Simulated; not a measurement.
# SnAuGd, PBE: a self-consistent calculation at fixed positions

Program: an electronic-structure code (development build), plane waves with its own PAW datasets. The cell is a known structure type with other elements put in, then strained and with its atoms displaced. It was generated, and needn't be a real material.

## Input

Lengths are in Å, energies in eV and positions fractional. Keys for the starting density, mixing and convergence are left out.

```yaml
crystal:
  lattice:
    - [-0.01228, 3.433278, 3.449076]
    - [3.407766, -0.018224, 3.455019]
    - [3.417129, 3.448584, -0.027587]
  atoms:
    - { symbol: Sn, position: [0.006988, 0.028848, 0.012129] }
    - { symbol: Au, position: [0.773257, 0.726801, 0.695756] }
    - { symbol: Gd, position: [0.481894, 0.495285, 0.44861] }
kpoints:
  mp_grid: { grid: [5, 5, 5], shift: [0.0, 0.5, 0.0] }
magnetization:
  spin_polarized: false
scf:
  occupations: { method: fermi_dirac }
  lower_state_search: "off"
hamiltonian:
  pseudopotentials: { kind: paw }
  xc: pbe
basis:
  ecutwfc: 420
```

## Result

- Free energy: -28500.6727 eV per cell, -9500.2242 eV per atom (its zero depends on the PAW datasets)
- Energy extrapolated to zero smearing: -28500.2334 eV per cell
- Valence electrons: 51
- k-points at the start of the run: 63
- Spin: not polarised

Electrons near each atom are the smooth valence density's integral over a sphere (radii in Å: Sn 1.40, Au 1.40, Gd 1.40). The spheres may overlap, only waves up to 11 Å⁻¹ are summed, and the values aren't ionic charges.

| Atom | Electrons |
|---|---|
| Sn 1 | 12.27 |
| Au 2 | 17.95 |
| Gd 3 | 15.86 |

Long-wave Fourier components of the smooth valence density, as its integral over the cell times exp(-iG·r), in electrons:

| h k l | d, Å | Re | Im |
|---|---|---|---|
| 0 0 1 | 3.998 | -6.96 | 8.67 |
| 0 1 0 | 3.983 | -5.05 | 12.0 |
| 1 0 0 | 3.974 | -0.63 | 12.2 |
| 1 1 1 | 3.955 | 2.86 | -22.2 |
| 1 1 0 | 3.466 | 7.41 | -0.35 |
| 1 0 1 | 3.450 | 6.80 | 1.33 |
| 0 1 1 | 3.418 | 8.17 | -4.36 |
| 0 1 -1 | 2.457 | 24.2 | -5.05 |
| 1 0 -1 | 2.442 | 23.3 | -5.98 |
| 2 1 1 | 2.433 | 22.6 | 4.28 |
| 1 -1 0 | 2.429 | 23.9 | -1.08 |
| 1 1 2 | 2.427 | 19.4 | 9.54 |
| 1 2 1 | 2.426 | 21.6 | 5.39 |
| 1 1 -1 | 2.095 | 0.96 | 7.54 |

This state isn't known to be the ground state.
